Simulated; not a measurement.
# Se4VMo2, r2SCAN: a self-consistent calculation at fixed positions

Program: an electronic-structure code (development build), plane waves with its own PAW datasets. The cell is a known structure type with other elements put in, then strained and with its atoms displaced. It was generated, and needn't be a real material.

## Input

Lengths are in Å, energies in eV and positions fractional. Keys for the starting density, mixing and convergence are left out.

```yaml
crystal:
  lattice:
    - [0.013829, 3.482979, -0.006178]
    - [6.51929, 0.025423, -0.000996]
    - [-2.927127, 1.74117, -6.221602]
  atoms:
    - { symbol: Se, position: [0.342623, 0.969678, 0.282954] }
    - { symbol: Se, position: [0.57683, 0.057529, 0.753577] }
    - { symbol: V, position: [0.025323, 0.000573, 0.016018] }
    - { symbol: Se, position: [0.91025, 0.456938, 0.232571] }
    - { symbol: Se, position: [0.106951, 0.541806, 0.803251] }
    - { symbol: Mo, position: [0.34914, 0.719403, 0.488324] }
    - { symbol: Mo, position: [0.73126, 0.296442, 0.501406] }
kpoints:
  mp_grid: { grid: [5, 3, 3], shift: [0.5, 0.5, 0.0] }
magnetization:
  spin_polarized: false
scf:
  occupations: { method: fermi_dirac }
  lower_state_search: "off"
hamiltonian:
  pseudopotentials: { kind: paw }
  xc: r2scan
basis:
  ecutwfc: 500
```

## Result

- Free energy: -34766.7849 eV per cell, -4966.6836 eV per atom (its zero depends on the PAW datasets)
- Energy extrapolated to zero smearing: -34766.6551 eV per cell
- Valence electrons: 105
- k-points at the start of the run: 23
- Spin: not polarised

Electrons near each atom are the smooth valence density's integral over a sphere (radii in Å: Se 1.40, V 1.40, Mo 1.40). The spheres may overlap, only waves up to 11 Å⁻¹ are summed, and the values aren't ionic charges.

| Atom | Electrons |
|---|---|
| Se 1 | 15.24 |
| Se 2 | 15.15 |
| V 3 | 12.01 |
| Se 4 | 15.27 |
| Se 5 | 15.03 |
| Mo 6 | 12.55 |
| Mo 7 | 12.54 |

Long-wave Fourier components of the smooth valence density, as its integral over the cell times exp(-iG·r), in electrons:

| h k l | d, Å | Re | Im |
|---|---|---|---|
| 0 0 1 | 6.219 | -8.75 | -2.31 |
| 0 1 0 | 5.896 | 5.44 | -2.20 |
| 0 1 -1 | 5.647 | 6.84 | 0.55 |
| 0 1 1 | 3.583 | 7.37 | -0.72 |
| 0 1 -2 | 3.417 | 7.71 | 4.32 |
| 1 0 1 | 3.357 | 17.3 | -8.39 |
| 1 0 0 | 3.351 | 4.99 | -5.19 |
| 0 2 -1 | 3.255 | 2.91 | -1.25 |
| 0 0 2 | 3.110 | -16.8 | 8.86 |
| 1 1 0 | 3.081 | -2.29 | -7.39 |
| 1 -1 1 | 3.061 | 1.60 | -4.13 |
| 0 2 0 | 2.948 | 31.5 | -1.73 |
| 0 2 -2 | 2.824 | -40.9 | -1.95 |
| 1 1 1 | 2.792 | -40.7 | 3.77 |

This state isn't known to be the ground state.
